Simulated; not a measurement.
# S4Se10Sn2, PBE: a self-consistent calculation at fixed positions

Program: an electronic-structure code (development build), plane waves with its own PAW datasets. The cell is a crystal's, with a point defect. It was generated, and needn't be a real material.

## Input

Lengths are in Å, energies in eV and positions fractional. Keys for the starting density, mixing and convergence are left out.

```yaml
crystal:
  lattice:
    - [8.042866, -0.018607, -0.16822]
    - [-0.026857, 11.55994, 0.279203]
    - [-0.085001, 0.097744, 4.052002]
  atoms:
    - { symbol: S, position: [0.444919, 0.152672, 0.506076] }
    - { symbol: S, position: [0.546645, 0.81761, 0.508322] }
    - { symbol: S, position: [0.940465, 0.329654, 0.505632] }
    - { symbol: Se, position: [0.059734, 0.672275, 0.494355] }
    - { symbol: Sn, position: [0.000368, 0.002469, 0.983938] }
    - { symbol: Sn, position: [0.509135, 0.488472, 0.99076] }
    - { symbol: Se, position: [0.840032, 0.072625, 0.496459] }
    - { symbol: Se, position: [0.200516, 0.933863, 0.486354] }
    - { symbol: S, position: [0.316202, 0.430167, 0.501129] }
    - { symbol: Se, position: [0.664859, 0.577952, 0.463385] }
    - { symbol: Se, position: [0.156871, 0.185806, 0.966894] }
    - { symbol: Se, position: [0.860754, 0.80131, 0.996383] }
    - { symbol: Se, position: [0.653594, 0.301188, 0.988028] }
    - { symbol: Se, position: [0.326117, 0.697627, 0.994817] }
    - { symbol: Se, position: [0.498897, 0.010505, 0.000279] }
    - { symbol: Se, position: [0.993778, 0.51274, 0.027677] }
kpoints:
  mp_grid: { grid: [3, 2, 5], shift: [0.0, 0.0, 0.5] }
magnetization:
  spin_polarized: false
scf:
  occupations: { method: fermi_dirac }
  lower_state_search: "off"
hamiltonian:
  pseudopotentials: { kind: paw }
  xc: pbe
basis:
  ecutwfc: 420
```

## Result

- Free energy: -70339.3280 eV per cell, -4396.2080 eV per atom (its zero depends on the PAW datasets)
- Energy extrapolated to zero smearing: -70339.1013 eV per cell
- Valence electrons: 212
- k-points at the start of the run: 16
- Spin: not polarised

Electrons near each atom are the smooth valence density's integral over a sphere (radii in Å: S 1.32, Se 1.40, Sn 1.40). The spheres may overlap, only waves up to 11 Å⁻¹ are summed, and the values aren't ionic charges.

| Atom | Electrons |
|---|---|
| S 1 | 4.90 |
| S 2 | 4.86 |
| S 3 | 4.82 |
| Se 4 | 14.57 |
| Sn 5 | 12.50 |
| Sn 6 | 12.33 |
| Se 7 | 14.99 |
| Se 8 | 14.87 |
| S 9 | 5.12 |
| Se 10 | 14.93 |
| Se 11 | 14.79 |
| Se 12 | 14.79 |
| Se 13 | 14.80 |
| Se 14 | 14.64 |
| Se 15 | 14.61 |
| Se 16 | 14.61 |

Long-wave Fourier components of the smooth valence density, as its integral over the cell times exp(-iG·r), in electrons:

| h k l | d, Å | Re | Im |
|---|---|---|---|
| 0 1 0 | 11.550 | 6.01 | 13.0 |
| 1 0 0 | 8.037 | 14.1 | 1.78 |
| 1 -1 0 | 6.607 | 3.87 | -18.3 |
| 1 1 0 | 6.588 | 20.9 | -0.67 |
| 0 2 0 | 5.775 | 21.5 | -22.0 |
| 1 -2 0 | 4.697 | 1.05 | 12.8 |
| 1 2 0 | 4.683 | -8.44 | -2.94 |
| 0 0 1 | 4.046 | 29.9 | -0.59 |
| 2 0 0 | 4.019 | 19.4 | -10.7 |
| 0 1 1 | 3.877 | 1.37 | -7.07 |
| 0 3 0 | 3.850 | 12.2 | 1.01 |
| 2 -1 0 | 3.799 | 7.59 | 12.2 |
| 2 1 0 | 3.792 | -23.5 | 15.5 |
| 0 1 -1 | 3.762 | -8.36 | -16.4 |

This state isn't known to be the ground state.
